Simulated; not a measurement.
# LuBi2O4Br, a composed functional: a self-consistent calculation at fixed positions

Program: an electronic-structure code (development build), plane waves with its own PAW datasets. The cell is strained, with displaced atoms. It was generated, and needn't be a real material.

## Input

Lengths are in Å, energies in eV and positions fractional. Keys for the starting density, mixing and convergence are left out.

```yaml
crystal:
  lattice:
    - [3.830101, 0.008889, 0.002393]
    - [0.008889, 3.807831, -0.013064]
    - [0.005683, -0.031021, 9.014808]
  atoms:
    - { symbol: Lu, position: [0.979784, 0.009339, 0.990397] }
    - { symbol: Bi, position: [0.48773, 0.492817, 0.725346] }
    - { symbol: Bi, position: [0.500007, 0.475165, 0.26392] }
    - { symbol: O, position: [0.497091, 0.001098, 0.854376] }
    - { symbol: O, position: [0.013944, 0.509743, 0.85069] }
    - { symbol: O, position: [0.49693, 0.975763, 0.151983] }
    - { symbol: O, position: [0.014341, 0.498528, 0.145639] }
    - { symbol: Br, position: [0.987554, 0.978662, 0.496526] }
kpoints:
  mp_grid: { grid: [3, 3, 1], shift: [0, 0, 0] }
magnetization:
  spin_polarized: false
scf:
  occupations: { method: fermi_dirac }
hamiltonian:
  pseudopotentials: { kind: paw }
  xc:
    exchange: hjs_pbesol
    correlation: pbesol
    exx: { coeff: 0.192, omega: 0.18 }
basis:
  ecutwfc: 420
```

## Result

The hybrid ran on the mesh above. Its free energy and density were then corrected to a 5×5×2 mesh, by adding the change that a PBEsol run showed between the two meshes.

- Free energy: -44188.6571 eV per cell, -5523.5821 eV per atom (its zero depends on the PAW datasets)
- Valence electrons: 86
- k-points at the start of the run: 5
- Spin: not polarised

Electrons near each atom are the smooth valence density's integral over a sphere (radii in Å: Lu 1.40, Bi 1.40, O 0.95, Br 1.40). The spheres may overlap, only waves up to 11 Å⁻¹ are summed, and the values aren't ionic charges.

| Atom | Electrons |
|---|---|
| Lu 1 | 22.99 |
| Bi 2 | 12.75 |
| Bi 3 | 12.86 |
| O 4 | 5.75 |
| O 5 | 5.75 |
| O 6 | 5.75 |
| O 7 | 5.74 |
| Br 8 | 6.09 |

Long-wave Fourier components of the smooth valence density, as its integral over the cell times exp(-iG·r), in electrons:

| h k l | d, Å | Re | Im |
|---|---|---|---|
| 0 0 1 | 9.015 | 27.9 | 1.08 |
| 0 0 2 | 4.507 | -1.78 | 1.33 |
| 1 0 0 | 3.830 | 4.02 | 0.95 |
| 0 1 0 | 3.808 | 4.21 | -1.50 |
| 1 0 1 | 3.527 | 17.7 | 2.87 |
| 1 0 -1 | 3.523 | 16.7 | 0.17 |
| 0 1 -1 | 3.516 | 17.7 | -1.72 |
| 0 1 1 | 3.499 | 16.6 | 0.07 |
| 0 0 3 | 3.005 | 2.66 | 3.73 |
| 1 0 2 | 2.921 | 33.8 | 6.07 |
| 0 1 -2 | 2.919 | 33.4 | -2.77 |
| 1 0 -2 | 2.917 | 34.7 | 0.20 |
| 0 1 2 | 2.899 | 34.4 | 3.90 |
| 1 1 0 | 2.707 | 15.4 | 3.73 |

This state isn't known to be the ground state.
